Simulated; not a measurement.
# Ga3Pr, r2SCAN: a self-consistent calculation at fixed positions

Program: an electronic-structure code (development build), plane waves with its own PAW datasets. The cell is a known structure type with other elements put in, then strained and with its atoms displaced. It was generated, and needn't be a real material.

## Input

Lengths are in Å, energies in eV and positions fractional. Keys for the starting density, mixing and convergence are left out.

```yaml
crystal:
  lattice:
    - [0.003388, 4.10108, -0.008659]
    - [4.099488, 0.003388, 0.00809]
    - [2.042155, 2.06217, -4.705585]
  atoms:
    - { symbol: Ga, position: [0.510538, 0.458738, 0.038684] }
    - { symbol: Ga, position: [0.801559, 0.256517, 0.471314] }
    - { symbol: Ga, position: [0.280523, 0.781315, 0.477176] }
    - { symbol: Pr, position: [0.02945, 0.022053, 0.000177] }
kpoints:
  mp_grid: { grid: [5, 5, 4], shift: [0.0, 0.0, 0.5] }
magnetization:
  spin_polarized: false
scf:
  occupations: { method: fermi_dirac, width: 0.1325 }
  lower_state_search: standard
hamiltonian:
  pseudopotentials: { kind: paw }
  xc: r2scan
basis:
  ecutwfc: 500
```

## Result

- Free energy: -18319.6065 eV per cell, -4579.9016 eV per atom (its zero depends on the PAW datasets)
- Energy extrapolated to zero smearing: -18319.3611 eV per cell
- Valence electrons: 52
- k-points at the start of the run: 50
- Spin: not polarised

Electrons near each atom are the smooth valence density's integral over a sphere (radii in Å: Ga 1.40, Pr 1.40). The spheres may overlap, only waves up to 11 Å⁻¹ are summed, and the values aren't ionic charges.

| Atom | Electrons |
|---|---|
| Ga 1 | 12.10 |
| Ga 2 | 11.97 |
| Ga 3 | 11.97 |
| Pr 4 | 10.57 |

Long-wave Fourier components of the smooth valence density, as its integral over the cell times exp(-iG·r), in electrons:

| h k l | d, Å | Re | Im |
|---|---|---|---|
| 0 0 1 | 4.705 | -2.06 | -6.21 |
| 1 0 1 | 3.765 | -3.46 | 1.80 |
| 0 1 0 | 3.764 | -1.00 | -3.81 |
| 1 0 0 | 3.754 | -1.65 | -0.98 |
| 0 1 1 | 3.753 | -4.89 | -1.34 |
| 1 1 1 | 2.902 | -3.64 | 1.69 |
| 1 -1 0 | 2.897 | -3.89 | -0.63 |
| 1 0 2 | 2.497 | -2.45 | 3.54 |
| 0 1 -1 | 2.496 | -4.00 | -4.20 |
| 1 0 -1 | 2.486 | -5.25 | -1.60 |
| 0 1 2 | 2.486 | -2.10 | 1.63 |
| 1 -1 1 | 2.473 | 26.7 | -4.17 |
| 1 1 2 | 2.470 | 27.5 | -4.40 |
| 1 1 0 | 2.470 | 26.6 | -5.64 |

This state isn't known to be the ground state.
